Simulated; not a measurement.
# RbO8Se2Au, LDA with spin-orbit coupling: a self-consistent calculation at fixed positions

Program: an electronic-structure code (development build), plane waves with its own PAW datasets. The cell is a known structure type with other elements put in, then strained and with its atoms displaced. It was generated, and needn't be a real material.

## Input

Lengths are in Å, energies in eV and positions fractional. Keys for the starting density, mixing and convergence are left out.

```yaml
crystal:
  lattice:
    - [4.476999, -0.138172, 0.044006]
    - [1.335133, 4.88791, -0.029965]
    - [0.276476, 2.098157, 8.382796]
  atoms:
    - { symbol: Rb, position: [0.004334, 0.510908, 0.997249] }
    - { symbol: O, position: [0.314717, 0.965115, 0.855512] }
    - { symbol: O, position: [0.681293, 0.029312, 0.142348] }
    - { symbol: O, position: [0.201938, 0.247733, 0.580441] }
    - { symbol: O, position: [0.78113, 0.753579, 0.418419] }
    - { symbol: O, position: [0.532672, 0.38152, 0.770348] }
    - { symbol: O, position: [0.477908, 0.626539, 0.236374] }
    - { symbol: Se, position: [0.456255, 0.120769, 0.724044] }
    - { symbol: Se, position: [0.544988, 0.870501, 0.273893] }
    - { symbol: O, position: [0.239299, 0.077528, 0.312764] }
    - { symbol: O, position: [0.771311, 0.8996, 0.691391] }
    - { symbol: Au, position: [0.984856, 0.009943, 0.507107] }
kpoints:
  mp_grid: { grid: [4, 4, 2], shift: [0.5, 0.5, 0.5] }
magnetization:
  noncollinear: true
  spin_orbit: true
scf:
  occupations: { method: fermi_dirac }
hamiltonian:
  pseudopotentials: { kind: paw_fr }
  xc: lda
basis:
  ecutwfc: 420
```

## Result

- Free energy: -31264.6723 eV per cell, -2605.3894 eV per atom (its zero depends on the PAW datasets)
- Energy extrapolated to zero smearing: -31264.6723 eV per cell
- Valence electrons: 108
- k-points at the start of the run: 16
- Spin: spinor wavefunctions, with every site's spin moment under 0.01 μB

Electrons near each atom are the smooth valence density's integral over a sphere (radii in Å: Rb 1.40, O 0.95, Se 1.40, Au 1.40). The spheres may overlap, only waves up to 11 Å⁻¹ are summed, and the values aren't ionic charges.

| Atom | Electrons |
|---|---|
| Rb 1 | 7.43 |
| O 2 | 6.12 |
| O 3 | 6.15 |
| O 4 | 5.86 |
| O 5 | 5.90 |
| O 6 | 5.81 |
| O 7 | 6.11 |
| Se 8 | 19.78 |
| Se 9 | 20.96 |
| O 10 | 5.89 |
| O 11 | 5.88 |
| Au 12 | 18.37 |

Long-wave Fourier components of the smooth valence density, as its integral over the cell times exp(-iG·r), in electrons:

| h k l | d, Å | Re | Im |
|---|---|---|---|
| 0 0 1 | 8.398 | -20.2 | 0.88 |
| 0 1 0 | 4.788 | 39.3 | 1.02 |
| 0 1 1 | 4.658 | 2.07 | 1.69 |
| 1 0 0 | 4.354 | -14.9 | 1.72 |
| 0 0 2 | 4.199 | -18.3 | -0.74 |
| 1 0 -1 | 3.902 | -18.4 | -2.75 |
| 1 0 1 | 3.830 | -3.31 | 0.15 |
| 0 1 -1 | 3.793 | -41.3 | 0.59 |
| 1 1 0 | 3.674 | -20.0 | -0.73 |
| 0 1 2 | 3.606 | -19.1 | -3.45 |
| 1 1 1 | 3.586 | -21.5 | 1.28 |
| 1 1 -1 | 3.182 | 10.1 | 0.17 |
| 1 0 -2 | 3.057 | 40.4 | 2.10 |
| 1 1 2 | 3.017 | 30.5 | 1.32 |

This state isn't known to be the ground state.
